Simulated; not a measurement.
# K2Al2F8, a composed functional: a self-consistent calculation at fixed positions

Program: an electronic-structure code (development build), plane waves with its own PAW datasets. The cell matches entry 1000125 of the Crystallography Open Database, at 1.023 times its volume per atom.

## Input

Lengths are in Å, energies in eV and positions fractional. Keys for the starting density, mixing and convergence are left out.

```yaml
crystal:
  lattice:
    - [5.08006386, 0.0, 0.0]
    - [0.0, 5.08006386, 0.0]
    - [0.0, 0.0, 6.2023848]
  atoms:
    - { symbol: K, position: [0.0, 0.5, 0.5] }
    - { symbol: K, position: [0.5, 0.0, 0.5] }
    - { symbol: Al, position: [0.0, 0.0, 0.0] }
    - { symbol: Al, position: [0.5, 0.5, 0.0] }
    - { symbol: F, position: [0.0, 0.0, 0.283] }
    - { symbol: F, position: [0.5, 0.5, 0.717] }
    - { symbol: F, position: [0.0, 0.0, 0.717] }
    - { symbol: F, position: [0.5, 0.5, 0.283] }
    - { symbol: F, position: [0.2984, 0.7984, 0.0] }
    - { symbol: F, position: [0.2016, 0.2984, 0.0] }
    - { symbol: F, position: [0.7016, 0.2016, 0.0] }
    - { symbol: F, position: [0.7984, 0.7016, 0.0] }
kpoints:
  mp_grid: { grid: [4, 4, 3], shift: [0.0, 0.0, 0.5] }
magnetization:
  spin_polarized: false
scf:
  occupations: { method: fermi_dirac }
  lower_state_search: "off"
hamiltonian:
  pseudopotentials: { kind: paw }
  xc:
    exchange: { pbe: { weight: 1.0, kappa: 0.718, mu: 0.212 } }
    correlation: pbe
basis:
  ecutwfc: 420
```

## Result

- Free energy: -10617.4020 eV per cell, -884.7835 eV per atom (its zero depends on the PAW datasets)
- Energy extrapolated to zero smearing: -10617.4020 eV per cell
- Valence electrons: 80
- k-points at the start of the run: 12
- Spin: not polarised

Electrons near each atom are the smooth valence density's integral over a sphere (radii in Å: K 1.40, Al 1.40, F 0.96). The spheres may overlap, only waves up to 11 Å⁻¹ are summed, and the values aren't ionic charges.

| Atom | Electrons |
|---|---|
| K 1 | 7.80 |
| K 2 | 7.80 |
| Al 3 | 4.77 |
| Al 4 | 4.77 |
| F 5 | 6.77 |
| F 6 | 6.77 |
| F 7 | 6.77 |
| F 8 | 6.77 |
| F 9 | 6.82 |
| F 10 | 6.82 |
| F 11 | 6.82 |
| F 12 | 6.82 |

Long-wave Fourier components of the smooth valence density, as its integral over the cell times exp(-iG·r), in electrons:

| h k l | d, Å | Re | Im |
|---|---|---|---|
| 0 0 1 | 6.202 | 9.81 | 0.00 |
| 1 1 0 | 3.592 | 11.7 | 0.00 |
| 1 -1 0 | 3.592 | 11.7 | 0.00 |
| 1 1 1 | 3.108 | 4.65 | 0.00 |
| 1 1 -1 | 3.108 | 4.65 | 0.00 |
| 1 -1 1 | 3.108 | 4.65 | 0.00 |
| 1 -1 -1 | 3.108 | 4.65 | 0.00 |
| 0 0 2 | 3.101 | 13.0 | 0.00 |
| 0 2 0 | 2.540 | 12.4 | 0.00 |
| 2 0 0 | 2.540 | 12.4 | 0.00 |
| 0 2 1 | 2.351 | -26.8 | 0.00 |
| 0 2 -1 | 2.351 | -26.8 | 0.00 |
| 2 0 1 | 2.351 | -26.8 | 0.00 |
| 2 0 -1 | 2.351 | -26.8 | 0.00 |

This state isn't known to be the ground state.
